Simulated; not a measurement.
# Ti2Si2Li2Mn2Pb2Ni4, r2SCAN: a self-consistent calculation at fixed positions

Program: an electronic-structure code (development build), plane waves with its own PAW datasets. The cell is a stack of two films. It was generated, and needn't be a real material.

## Input

Lengths are in Å, energies in eV and positions fractional. Keys for the starting density, mixing and convergence are left out.

```yaml
crystal:
  lattice:
    - [4.020041, 0.031814, -0.019572]
    - [0.031814, 4.111842, 5.3e-05]
    - [-0.067378, 0.000183, 13.833717]
  atoms:
    - { symbol: Ti, position: [0.790735, 0.403058, 0.19739] }
    - { symbol: Ti, position: [0.284261, 0.892443, 0.195611] }
    - { symbol: Si, position: [0.306774, 0.362121, 0.290057] }
    - { symbol: Si, position: [0.801643, 0.887806, 0.105633] }
    - { symbol: Li, position: [0.286209, 0.37857, 0.058953] }
    - { symbol: Li, position: [0.810644, 0.877969, 0.340801] }
    - { symbol: Mn, position: [0.068409, 0.39776, 0.48658] }
    - { symbol: Mn, position: [0.567767, 0.892464, 0.76143] }
    - { symbol: Pb, position: [0.570679, 0.911435, 0.488432] }
    - { symbol: Pb, position: [0.072256, 0.390006, 0.764882] }
    - { symbol: Ni, position: [0.072858, 0.893977, 0.621946] }
    - { symbol: Ni, position: [0.568727, 0.407706, 0.897931] }
    - { symbol: Ni, position: [0.557746, 0.399353, 0.615596] }
    - { symbol: Ni, position: [0.066165, 0.911091, 0.900368] }
kpoints:
  mp_grid: { grid: [5, 5, 2], shift: [0.5, 0.5, 0.5] }
magnetization:
  spin_polarized: false
scf:
  occupations: { method: fermi_dirac }
  lower_state_search: "off"
hamiltonian:
  pseudopotentials: { kind: paw }
  xc: r2scan
basis:
  ecutwfc: 500
```

## Result

- Free energy: -61719.6588 eV per cell, -4408.5471 eV per atom (its zero depends on the PAW datasets)
- Energy extrapolated to zero smearing: -61719.3275 eV per cell
- Valence electrons: 168
- k-points at the start of the run: 25
- Spin: not polarised

Electrons near each atom are the smooth valence density's integral over a sphere (radii in Å: Ti 1.40, Si 1.40, Li 1.40, Mn 1.40, Pb 1.40, Ni 1.38). The spheres may overlap, only waves up to 11 Å⁻¹ are summed, and the values aren't ionic charges.

| Atom | Electrons |
|---|---|
| Ti 1 | 11.33 |
| Ti 2 | 11.35 |
| Si 3 | 3.71 |
| Si 4 | 3.71 |
| Li 5 | 2.82 |
| Li 6 | 3.10 |
| Mn 7 | 14.22 |
| Mn 8 | 14.21 |
| Pb 9 | 12.27 |
| Pb 10 | 12.16 |
| Ni 11 | 17.44 |
| Ni 12 | 17.26 |
| Ni 13 | 17.47 |
| Ni 14 | 17.22 |

Long-wave Fourier components of the smooth valence density, as its integral over the cell times exp(-iG·r), in electrons:

| h k l | d, Å | Re | Im |
|---|---|---|---|
| 0 0 1 | 13.833 | -12.4 | 39.4 |
| 0 0 2 | 6.917 | -5.25 | -7.47 |
| 0 0 3 | 4.611 | -30.9 | 34.4 |
| 0 1 0 | 4.112 | 0.30 | -0.34 |
| 1 0 0 | 4.019 | 0.02 | -1.38 |
| 0 1 1 | 3.941 | -0.02 | 3.58 |
| 0 1 -1 | 3.941 | 2.98 | -0.94 |
| 1 0 -1 | 3.870 | -1.67 | 3.90 |
| 1 0 1 | 3.850 | -1.27 | -2.85 |
| 0 1 2 | 3.534 | -3.50 | -4.23 |
| 0 1 -2 | 3.534 | -5.49 | -5.37 |
| 1 0 -2 | 3.490 | 6.34 | -3.25 |
| 1 0 2 | 3.461 | 1.61 | -1.30 |
| 0 0 4 | 3.458 | -12.9 | 22.1 |

This state isn't known to be the ground state.
